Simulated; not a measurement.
# Ni16Sc8Sn8, a composed functional: a self-consistent calculation at fixed positions

Program: an electronic-structure code (development build), plane waves with its own PAW datasets. The cell is a crystal's, with a point defect. It was generated, and needn't be a real material.

## Input

Lengths are in Å, energies in eV and positions fractional. Keys for the starting density, mixing and convergence are left out.

```yaml
crystal:
  lattice:
    - [-3.060938, 6.142956, 3.030933]
    - [6.254176, -0.015441, 6.225049]
    - [6.29936, 6.26201, -0.060625]
  atoms:
    - { symbol: Ni, position: [0.143004, 0.21154, 0.099506] }
    - { symbol: Sc, position: [0.113653, 0.188941, 0.634998] }
    - { symbol: Ni, position: [0.133141, 0.674038, 0.108984] }
    - { symbol: Ni, position: [0.144984, 0.699939, 0.627228] }
    - { symbol: Ni, position: [0.61116, 0.939693, 0.129672] }
    - { symbol: Ni, position: [0.644921, 0.948634, 0.600795] }
    - { symbol: Ni, position: [0.581261, 0.44531, 0.128342] }
    - { symbol: Ni, position: [0.621436, 0.439324, 0.61953] }
    - { symbol: Ni, position: [0.37158, 0.577507, 0.357021] }
    - { symbol: Ni, position: [0.402209, 0.553138, 0.894079] }
    - { symbol: Ni, position: [0.367964, 0.05187, 0.364003] }
    - { symbol: Ni, position: [0.319736, 0.049851, 0.917573] }
    - { symbol: Ni, position: [0.905894, 0.304652, 0.38304] }
    - { symbol: Ni, position: [0.874002, 0.313385, 0.897264] }
    - { symbol: Ni, position: [0.87719, 0.804716, 0.356484] }
    - { symbol: Ni, position: [0.862687, 0.820361, 0.875305] }
    - { symbol: Sc, position: [0.257536, 0.333905, 0.238635] }
    - { symbol: Sc, position: [0.238413, 0.3852, 0.751611] }
    - { symbol: Ni, position: [0.236886, 0.869848, 0.244346] }
    - { symbol: Sc, position: [0.231254, 0.879969, 0.770248] }
    - { symbol: Sc, position: [0.75268, 0.135935, 0.236095] }
    - { symbol: Sc, position: [0.728866, 0.092308, 0.786513] }
    - { symbol: Sc, position: [0.749902, 0.61347, 0.263429] }
    - { symbol: Sc, position: [0.74261, 0.649899, 0.736675] }
    - { symbol: Sn, position: [0.028334, 0.989482, 0.969487] }
    - { symbol: Sn, position: [0.009272, 0.01838, 0.50972] }
    - { symbol: Sn, position: [0.98631, 0.475871, 0.010639] }
    - { symbol: Sn, position: [0.981021, 0.470295, 0.499044] }
    - { symbol: Sn, position: [0.497985, 0.755072, 0.011903] }
    - { symbol: Sn, position: [0.533859, 0.770535, 0.517246] }
    - { symbol: Sn, position: [0.468821, 0.268739, 0.017652] }
    - { symbol: Sn, position: [0.495349, 0.238925, 0.503508] }
kpoints:
  mp_grid: { grid: [3, 3, 3], shift: [0.0, 0.0, 0.0] }
magnetization:
  spin_polarized: false
scf:
  occupations: { method: methfessel_paxton, width: 0.0281 }
  lower_state_search: "off"
hamiltonian:
  pseudopotentials: { kind: paw }
  xc: { exchange: r2scan, correlation: pbesol }
basis:
  ecutwfc: 500
```

## Result

- Free energy: -159132.2814 eV per cell, -4972.8838 eV per atom (its zero depends on the PAW datasets)
- Energy extrapolated to zero smearing: -159132.2812 eV per cell
- Valence electrons: 488
- k-points at the start of the run: 14
- Spin: not polarised

Electrons near each atom are the smooth valence density's integral over a sphere (radii in Å: Ni 1.38, Sc 1.40, Sn 1.40). The spheres may overlap, only waves up to 11 Å⁻¹ are summed, and the values aren't ionic charges.

| Atom | Electrons |
|---|---|
| Ni 1 | 18.04 |
| Sc 2 | 10.37 |
| Ni 3 | 17.73 |
| Ni 4 | 17.53 |
| Ni 5 | 17.65 |
| Ni 6 | 18.02 |
| Ni 7 | 17.94 |
| Ni 8 | 17.69 |
| Ni 9 | 17.59 |
| Ni 10 | 18.00 |
| Ni 11 | 17.84 |
| Ni 12 | 18.11 |
| Ni 13 | 18.03 |
| Ni 14 | 17.79 |
| Ni 15 | 17.68 |
| Ni 16 | 17.95 |
| Sc 17 | 10.27 |
| Sc 18 | 9.75 |
| Ni 19 | 17.45 |
| Sc 20 | 9.91 |
| Sc 21 | 9.70 |
| Sc 22 | 9.78 |
| Sc 23 | 9.68 |
| Sc 24 | 9.77 |
| Sn 25 | 12.94 |
| Sn 26 | 12.68 |
| Sn 27 | 12.56 |
| Sn 28 | 12.60 |
| Sn 29 | 12.60 |
| Sn 30 | 12.61 |
| Sn 31 | 12.78 |
| Sn 32 | 12.45 |

Long-wave Fourier components of the smooth valence density, as the integral over the cell of the density times exp(-iG·r), in electrons:

| h k l | d, Å | Re | Im |
|---|---|---|---|
| 0 1 1 | 7.551 | -5.04 | -7.88 |
| 0 1 0 | 7.538 | 6.32 | 8.80 |
| 0 0 1 | 7.273 | 18.7 | -19.9 |
| 1 0 0 | 7.078 | -4.44 | -13.0 |
| 1 0 1 | 6.204 | -16.5 | -12.9 |
| 1 -1 0 | 5.686 | 5.00 | -0.97 |
| 1 1 1 | 5.657 | -4.29 | 3.61 |
| 1 -1 -1 | 4.781 | 17.4 | -11.9 |
| 1 1 0 | 4.757 | 5.21 | -10.3 |
| 0 2 1 | 4.412 | -0.64 | 11.9 |
| 1 0 -1 | 4.396 | 16.8 | -27.6 |
| 0 1 2 | 4.253 | 1.26 | -8.70 |
| 0 1 -1 | 4.246 | 0.90 | -4.96 |
| 1 -1 1 | 4.229 | 7.13 | 7.91 |

This state isn't known to be the ground state. Spin polarisation was switched off, and a magnetic state may lie much lower.
